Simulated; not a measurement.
# Pt5Sr, r2SCAN: a self-consistent calculation at fixed positions

Program: an electronic-structure code (development build), plane waves with its own PAW datasets. The cell is disordered. It was generated, and needn't be a real material.

## Input

Lengths are in Å, energies in eV and positions fractional. Keys for the starting density, mixing and convergence are left out.

```yaml
crystal:
  lattice:
    - [5.613815, -0.135416, 0.418633]
    - [0.030637, 5.470246, -0.649024]
    - [0.600767, -0.74418, 4.236243]
  atoms:
    - { symbol: Pt, position: [0.133354, 0.859874, 0.586472] }
    - { symbol: Pt, position: [0.638525, 0.03479, 0.663255] }
    - { symbol: Pt, position: [0.247181, 0.135362, 0.167817] }
    - { symbol: Pt, position: [0.889808, 0.730717, 0.107416] }
    - { symbol: Pt, position: [0.725042, 0.305834, 0.23543] }
    - { symbol: Sr, position: [0.419607, 0.573506, 0.900691] }
kpoints:
  mp_grid: { grid: [4, 4, 5], shift: [0.5, 0.0, 0.0] }
magnetization:
  spin_polarized: false
scf:
  occupations: { method: fermi_dirac }
  lower_state_search: "off"
hamiltonian:
  pseudopotentials: { kind: paw }
  xc: r2scan
basis:
  ecutwfc: 500
```

## Result

- Free energy: -66238.7348 eV per cell, -11039.7891 eV per atom (its zero depends on the PAW datasets)
- Energy extrapolated to zero smearing: -66238.6135 eV per cell
- Valence electrons: 100
- k-points at the start of the run: 40
- Spin: not polarised

Electrons near each atom are the smooth valence density's integral over a sphere (radii in Å: Pt 1.40, Sr 1.40). The spheres may overlap, only waves up to 11 Å⁻¹ are summed, and the values aren't ionic charges.

| Atom | Electrons |
|---|---|
| Pt 1 | 16.95 |
| Pt 2 | 16.94 |
| Pt 3 | 16.89 |
| Pt 4 | 16.97 |
| Pt 5 | 16.89 |
| Sr 6 | 8.19 |

Long-wave Fourier components of the smooth valence density, as its integral over the cell times exp(-iG·r), in electrons:

| h k l | d, Å | Re | Im |
|---|---|---|---|
| 1 0 0 | 5.496 | 3.41 | 6.24 |
| 0 1 0 | 5.278 | 20.7 | 1.12 |
| 0 0 1 | 4.066 | 4.94 | -11.5 |
| 1 1 0 | 3.878 | 6.68 | 10.1 |
| 0 1 -1 | 3.785 | 1.55 | -11.0 |
| 1 -1 0 | 3.740 | -3.38 | -25.6 |
| 1 0 1 | 3.669 | 5.18 | -7.81 |
| 1 -1 1 | 3.408 | -4.02 | -11.3 |
| 1 0 -1 | 2.976 | -3.27 | 9.95 |
| 1 1 -1 | 2.890 | 0.18 | -8.26 |
| 0 1 1 | 2.852 | -25.2 | 7.37 |
| 2 0 0 | 2.748 | -18.0 | -9.86 |
| 1 1 1 | 2.729 | -22.3 | 1.85 |
| 0 2 0 | 2.639 | -8.59 | -3.39 |

This state isn't known to be the ground state.
